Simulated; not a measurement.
# Gd2Se2, PBE +U: a self-consistent calculation at fixed positions

Program: an electronic-structure code (development build), plane waves with its own PAW datasets. The cell matches entry 9008640 of the Crystallography Open Database, at 1.021 times its volume per atom.

## Input

Lengths are in Å, energies in eV and positions fractional. Keys for the starting density, mixing and convergence are left out.

```yaml
crystal:
  lattice:
    - [2.90545596, 5.81091191, 2.90545596]
    - [2.90545596, 0.0, 2.90545596]
    - [-2.90545596, 0.0, 2.90545596]
  atoms:
    - { symbol: Gd, position: [0.0, 0.0, 0.0] }
    - { symbol: Gd, position: [0.5, 0.0, 0.5] }
    - { symbol: Se, position: [0.0, 0.5, 0.5] }
    - { symbol: Se, position: [0.5, 0.5, 0.0] }
kpoints:
  mp_grid: { grid: [3, 5, 5], shift: [0.5, 0.5, 0.5] }
magnetization:
  spin_polarized: true
scf:
  occupations: { method: gaussian, width: 0.0278 }
hamiltonian:
  pseudopotentials: { kind: paw }
  xc: pbe
  hubbard:
    projectors: all-electron-ortho-atomic
    sites: [{ species: Gd, l: f, u_eff: 5.49 }]
basis:
  ecutwfc: 420
```

## Result

- Free energy: -29609.3429 eV per cell, -7402.3357 eV per atom (its zero depends on the PAW datasets)
- Energy extrapolated to zero smearing: -29609.3421 eV per cell
- Valence electrons: 68
- k-points at the start of the run: 38 (the crystal's symmetry wasn't imposed)
- Spin: collinear
- Total spin moment of the cell: about 0.0 μB

Electrons near each atom are the smooth valence density's integral over a sphere (radii in Å: Gd 1.40, Se 1.40). The spheres may overlap, only waves up to 11 Å⁻¹ are summed, and the values aren't ionic charges. The spin moments are the program's own, from other spheres that don't overlap.

| Atom | Electrons | Spin moment, μB |
|---|---|---|
| Gd 1 | 15.70 | -7.05 |
| Gd 2 | 15.70 | 7.05 |
| Se 3 | 15.19 | 0.02 |
| Se 4 | 15.19 | -0.02 |

Long-wave Fourier components of the smooth valence density, as its integral over the cell times exp(-iG·r), in electrons:

| h k l | d, Å | Re | Im |
|---|---|---|---|
| 0 1 0 | 3.355 | -0.67 | 0.00 |
| 1 0 1 | 3.355 | -0.68 | 0.00 |
| 1 0 -1 | 3.355 | -0.68 | 0.00 |
| 2 1 0 | 3.355 | -0.68 | 0.00 |
| 1 1 1 | 2.905 | 41.5 | 0.00 |
| 1 1 -1 | 2.905 | 41.5 | 0.00 |
| 2 0 0 | 2.905 | 41.5 | 0.00 |
| 0 0 2 | 2.054 | 29.5 | 0.00 |
| 2 2 0 | 2.054 | 29.4 | 0.00 |
| 1 -1 1 | 2.054 | 29.5 | 0.00 |
| 1 -1 -1 | 2.054 | 29.5 | 0.00 |
| 3 1 1 | 2.054 | 29.5 | 0.00 |
| 3 1 -1 | 2.054 | 29.5 | 0.00 |
| 0 1 2 | 1.752 | -3.12 | 0.00 |

This state isn't known to be the ground state.
